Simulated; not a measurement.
# F6LuRb2Cd, PBEsol: a self-consistent calculation at fixed positions

Program: an electronic-structure code (development build), plane waves with its own PAW datasets. The cell is a known structure type with other elements put in, at an estimated volume. It was generated, and needn't be a real material.

## Input

Lengths are in Å, energies in eV and positions fractional. Keys for the starting density, mixing and convergence are left out.

```yaml
crystal:
  lattice:
    - [0.0, 6.015743, 0.0]
    - [6.015743, 0.0, 0.0]
    - [3.007871, 3.007871, -4.403748]
  atoms:
    - { symbol: F, position: [0.231, 0.231, 0.538] }
    - { symbol: F, position: [0.769, 0.769, 0.462] }
    - { symbol: Lu, position: [0.0, 0.0, 0.0] }
    - { symbol: Rb, position: [0.75, 0.25, 0.5] }
    - { symbol: Rb, position: [0.25, 0.75, 0.5] }
    - { symbol: F, position: [0.221, 0.221, 0.0] }
    - { symbol: F, position: [0.221, 0.779, 0.0] }
    - { symbol: F, position: [0.779, 0.779, 0.0] }
    - { symbol: F, position: [0.779, 0.221, 0.0] }
    - { symbol: Cd, position: [0.5, 0.5, 0.0] }
kpoints:
  mp_grid: { grid: [4, 4, 4], shift: [0.0, 0.0, 0.0] }
magnetization:
  spin_polarized: false
scf:
  occupations: { method: fermi_dirac }
  lower_state_search: "off"
hamiltonian:
  pseudopotentials: { kind: paw }
  xc: pbesol
basis:
  ecutwfc: 420
```

## Result

- Free energy: -34041.6610 eV per cell, -3404.1661 eV per atom (its zero depends on the PAW datasets)
- Energy extrapolated to zero smearing: -34041.6124 eV per cell
- Valence electrons: 105
- k-points at the start of the run: 13
- Spin: not polarised

Electrons near each atom are the smooth valence density's integral over a sphere (radii in Å: F 0.96, Lu 1.40, Rb 1.40, Cd 1.40). The spheres may overlap, only waves up to 11 Å⁻¹ are summed, and the values aren't ionic charges.

| Atom | Electrons |
|---|---|
| F 1 | 6.74 |
| F 2 | 6.74 |
| Lu 3 | 24.65 |
| Rb 4 | 7.47 |
| Rb 5 | 7.47 |
| F 6 | 6.80 |
| F 7 | 6.80 |
| F 8 | 6.80 |
| F 9 | 6.80 |
| Cd 10 | 18.67 |

Long-wave Fourier components of the smooth valence density, as its integral over the cell times exp(-iG·r), in electrons:

| h k l | d, Å | Re | Im |
|---|---|---|---|
| 0 1 0 | 4.968 | 10.5 | 0.00 |
| 0 1 1 | 4.968 | 10.5 | 0.00 |
| 1 0 0 | 4.968 | 10.5 | 0.00 |
| 1 0 1 | 4.968 | 10.5 | 0.00 |
| 0 0 1 | 4.404 | 37.8 | 0.00 |
| 1 1 1 | 4.254 | 38.0 | 0.00 |
| 1 -1 0 | 4.254 | 38.0 | 0.00 |
| 1 1 2 | 3.059 | 29.6 | 0.00 |
| 1 1 0 | 3.059 | 29.6 | 0.00 |
| 1 -1 1 | 3.059 | 29.6 | 0.00 |
| 1 -1 -1 | 3.059 | 29.6 | 0.00 |
| 0 2 1 | 3.008 | 29.6 | 0.00 |
| 2 0 1 | 3.008 | 29.6 | 0.00 |
| 0 1 2 | 2.638 | 3.84 | 0.00 |

This state isn't known to be the ground state.
